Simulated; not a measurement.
# ErMo6S8, PBE: a self-consistent calculation at fixed positions

Program: an electronic-structure code (development build), plane waves with its own PAW datasets. The cell is disordered. It was generated, and needn't be a real material.

## Input

Lengths are in Å, energies in eV and positions fractional. Keys for the starting density, mixing and convergence are left out.

```yaml
crystal:
  lattice:
    - [6.837615, -0.450235, -0.595486]
    - [0.598317, 6.757657, -0.241128]
    - [-0.174074, -0.806084, 6.464058]
  atoms:
    - { symbol: Er, position: [0.116061, 0.509775, 0.618378] }
    - { symbol: Mo, position: [0.634602, 0.41539, 0.901417] }
    - { symbol: Mo, position: [0.017907, 0.702326, 0.225064] }
    - { symbol: Mo, position: [0.397299, 0.769726, 0.955796] }
    - { symbol: Mo, position: [0.461582, 0.76689, 0.508047] }
    - { symbol: Mo, position: [0.179953, 0.081042, 0.38563] }
    - { symbol: Mo, position: [0.348008, 0.404596, 0.207334] }
    - { symbol: S, position: [0.079534, 0.959285, 0.968629] }
    - { symbol: S, position: [0.839861, 0.156317, 0.105119] }
    - { symbol: S, position: [0.680214, 0.866094, 0.235186] }
    - { symbol: S, position: [0.013166, 0.378455, 0.967566] }
    - { symbol: S, position: [0.538262, 0.192819, 0.53635] }
    - { symbol: S, position: [0.62222, 0.021476, 0.822615] }
    - { symbol: S, position: [0.901406, 0.154637, 0.656977] }
    - { symbol: S, position: [0.299218, 0.162009, 0.836764] }
kpoints:
  mp_grid: { grid: [3, 3, 3], shift: [0.0, 0.0, 0.0] }
magnetization:
  spin_polarized: false
scf:
  occupations: { method: fermi_dirac }
  lower_state_search: "off"
hamiltonian:
  pseudopotentials: { kind: paw }
  xc: pbe
basis:
  ecutwfc: 420
```

## Result

- Free energy: -49027.3255 eV per cell, -3268.4884 eV per atom (its zero depends on the PAW datasets)
- Energy extrapolated to zero smearing: -49026.8542 eV per cell
- Valence electrons: 154
- k-points at the start of the run: 14
- Spin: not polarised

Electrons near each atom are the smooth valence density's integral over a sphere (radii in Å: Er 1.40, Mo 1.40, S 1.32). The spheres may overlap, only waves up to 11 Å⁻¹ are summed, and the values aren't ionic charges.

| Atom | Electrons |
|---|---|
| Er 1 | 20.01 |
| Mo 2 | 12.38 |
| Mo 3 | 12.40 |
| Mo 4 | 12.43 |
| Mo 5 | 12.28 |
| Mo 6 | 12.37 |
| Mo 7 | 12.32 |
| S 8 | 5.46 |
| S 9 | 5.44 |
| S 10 | 5.29 |
| S 11 | 5.57 |
| S 12 | 5.30 |
| S 13 | 5.50 |
| S 14 | 5.31 |
| S 15 | 5.35 |

Long-wave Fourier components of the smooth valence density, as its integral over the cell times exp(-iG·r), in electrons:

| h k l | d, Å | Re | Im |
|---|---|---|---|
| 1 0 0 | 6.840 | -0.69 | -28.1 |
| 0 1 0 | 6.700 | -10.9 | 1.68 |
| 0 0 1 | 6.399 | 2.10 | 0.55 |
| 0 1 -1 | 5.045 | -9.76 | 5.43 |
| 1 0 -1 | 4.929 | -1.76 | 20.0 |
| 1 1 0 | 4.808 | -0.23 | 2.92 |
| 1 -1 0 | 4.765 | -11.7 | 14.5 |
| 1 0 1 | 4.453 | -12.9 | 8.87 |
| 0 1 1 | 4.298 | 7.46 | -9.69 |
| 1 1 -1 | 4.240 | 9.79 | -3.56 |
| 1 -1 1 | 3.902 | -4.57 | -31.8 |
| 1 -1 -1 | 3.747 | 14.7 | 10.5 |
| 1 1 1 | 3.541 | 25.5 | -3.43 |
| 2 0 0 | 3.420 | 13.5 | -14.9 |

This state isn't known to be the ground state.
